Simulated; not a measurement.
# KMo5, PBE: a self-consistent calculation at fixed positions

Program: an electronic-structure code (development build), plane waves with its own PAW datasets. The cell is a known structure type with other elements put in, at an estimated volume. It was generated, and needn't be a real material.

## Input

Lengths are in Å, energies in eV and positions fractional. Keys for the starting density, mixing and convergence are left out.

```yaml
crystal:
  lattice:
    - [5.45850102, 0.0, 0.0]
    - [-2.72925051, 4.72720177, 0.0]
    - [0.0, 0.0, 4.20802895]
  atoms:
    - { symbol: K, position: [0.0, 0.0, 0.0] }
    - { symbol: Mo, position: [0.3333, 0.6667, 0.0] }
    - { symbol: Mo, position: [0.6666, 0.3333, 0.0] }
    - { symbol: Mo, position: [0.5, 0.0, 0.5] }
    - { symbol: Mo, position: [0.5, 0.5, 0.5] }
    - { symbol: Mo, position: [0.0, 0.5, 0.5] }
kpoints:
  mp_grid: { grid: [4, 4, 4], shift: [0.0, 0.0, 0.0] }
magnetization:
  spin_polarized: false
scf:
  occupations: { method: fermi_dirac }
hamiltonian:
  pseudopotentials: { kind: paw }
  xc: pbe
basis:
  ecutwfc: 420
```

## Result

- Free energy: -26312.0439 eV per cell, -4385.3406 eV per atom (its zero depends on the PAW datasets)
- Energy extrapolated to zero smearing: -26311.9799 eV per cell
- Valence electrons: 79
- k-points at the start of the run: 21
- Spin: not polarised

Electrons near each atom are the smooth valence density's integral over a sphere (radii in Å: K 1.40, Mo 1.40). The spheres may overlap, only waves up to 11 Å⁻¹ are summed, and the values aren't ionic charges.

| Atom | Electrons |
|---|---|
| K 1 | 8.08 |
| Mo 2 | 12.93 |
| Mo 3 | 12.93 |
| Mo 4 | 12.96 |
| Mo 5 | 12.96 |
| Mo 6 | 12.96 |

Long-wave Fourier components of the smooth valence density, as its integral over the cell times exp(-iG·r), in electrons:

| h k l | d, Å | Re | Im |
|---|---|---|---|
| 0 1 0 | 4.727 | -14.7 | 0.00 |
| 1 0 0 | 4.727 | -14.7 | 0.00 |
| 1 -1 0 | 4.727 | -14.7 | 0.00 |
| 0 0 1 | 4.208 | -3.64 | 0.00 |
| 0 1 1 | 3.143 | 5.29 | 0.00 |
| 0 1 -1 | 3.143 | 5.29 | 0.00 |
| 1 0 1 | 3.143 | 5.29 | 0.00 |
| 1 0 -1 | 3.143 | 5.29 | 0.00 |
| 1 -1 1 | 3.143 | 5.29 | 0.00 |
| 1 -1 -1 | 3.143 | 5.29 | 0.00 |
| 1 1 0 | 2.729 | 11.7 | 0.00 |
| 1 -2 0 | 2.729 | 11.7 | 0.00 |
| 2 -1 0 | 2.729 | 11.7 | 0.01 |
| 0 2 0 | 2.364 | 15.4 | 0.00 |

This state isn't known to be the ground state.
